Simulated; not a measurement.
# Sc2Ru2, LDA: a self-consistent calculation at fixed positions

Program: an electronic-structure code (development build), plane waves with its own PAW datasets. The cell is strained, with displaced atoms. It was generated, and needn't be a real material.

## Input

Lengths are in Å, energies in eV and positions fractional. Keys for the starting density, mixing and convergence are left out.

```yaml
crystal:
  lattice:
    - [6.311894, -0.017708, -0.115615]
    - [-0.008854, 3.165829, 0.028757]
    - [-0.057807, 0.028757, 3.108511]
  atoms:
    - { symbol: Sc, position: [0.269956, 0.483747, 0.510939] }
    - { symbol: Sc, position: [0.716731, 0.535589, 0.456883] }
    - { symbol: Ru, position: [0.022308, 0.072971, 0.97796] }
    - { symbol: Ru, position: [0.49082, 0.036434, 0.032331] }
kpoints:
  mp_grid: { grid: [3, 6, 6], shift: [0.0, 0.0, 0.5] }
magnetization:
  spin_polarized: false
scf:
  occupations: { method: gaussian, width: 0.1158 }
  lower_state_search: "off"
hamiltonian:
  pseudopotentials: { kind: paw }
  xc: lda
basis:
  ecutwfc: 420
```

## Result

- Free energy: -15695.9722 eV per cell, -3923.9930 eV per atom (its zero depends on the PAW datasets)
- Energy extrapolated to zero smearing: -15695.9661 eV per cell
- Valence electrons: 54
- k-points at the start of the run: 54
- Spin: not polarised

Electrons near each atom are the smooth valence density's integral over a sphere (radii in Å: Sc 1.40, Ru 1.40). The spheres may overlap, only waves up to 11 Å⁻¹ are summed, and the values aren't ionic charges.

| Atom | Electrons |
|---|---|
| Sc 1 | 10.26 |
| Sc 2 | 10.04 |
| Ru 3 | 15.17 |
| Ru 4 | 15.52 |

Long-wave Fourier components of the smooth valence density, as its integral over the cell times exp(-iG·r), in electrons:

| h k l | d, Å | Re | Im |
|---|---|---|---|
| 1 0 0 | 6.309 | -3.27 | -2.95 |
| 0 1 0 | 3.165 | 5.86 | -6.05 |
| 2 0 0 | 3.154 | 7.28 | -2.71 |
| 0 0 1 | 3.107 | 6.83 | -1.97 |
| 1 -1 0 | 2.835 | 3.77 | 0.69 |
| 1 0 -1 | 2.829 | -0.05 | -4.89 |
| 1 1 0 | 2.824 | -1.49 | -3.53 |
| 1 0 1 | 2.747 | 3.99 | 1.88 |
| 2 0 -1 | 2.255 | 22.3 | -0.82 |
| 2 -1 0 | 2.240 | 21.5 | 4.72 |
| 0 1 1 | 2.238 | 22.2 | -4.68 |
| 2 1 0 | 2.229 | 21.0 | -5.14 |
| 0 1 -1 | 2.197 | 20.8 | -5.35 |
| 2 0 1 | 2.174 | 20.9 | -0.09 |

This state isn't known to be the ground state.
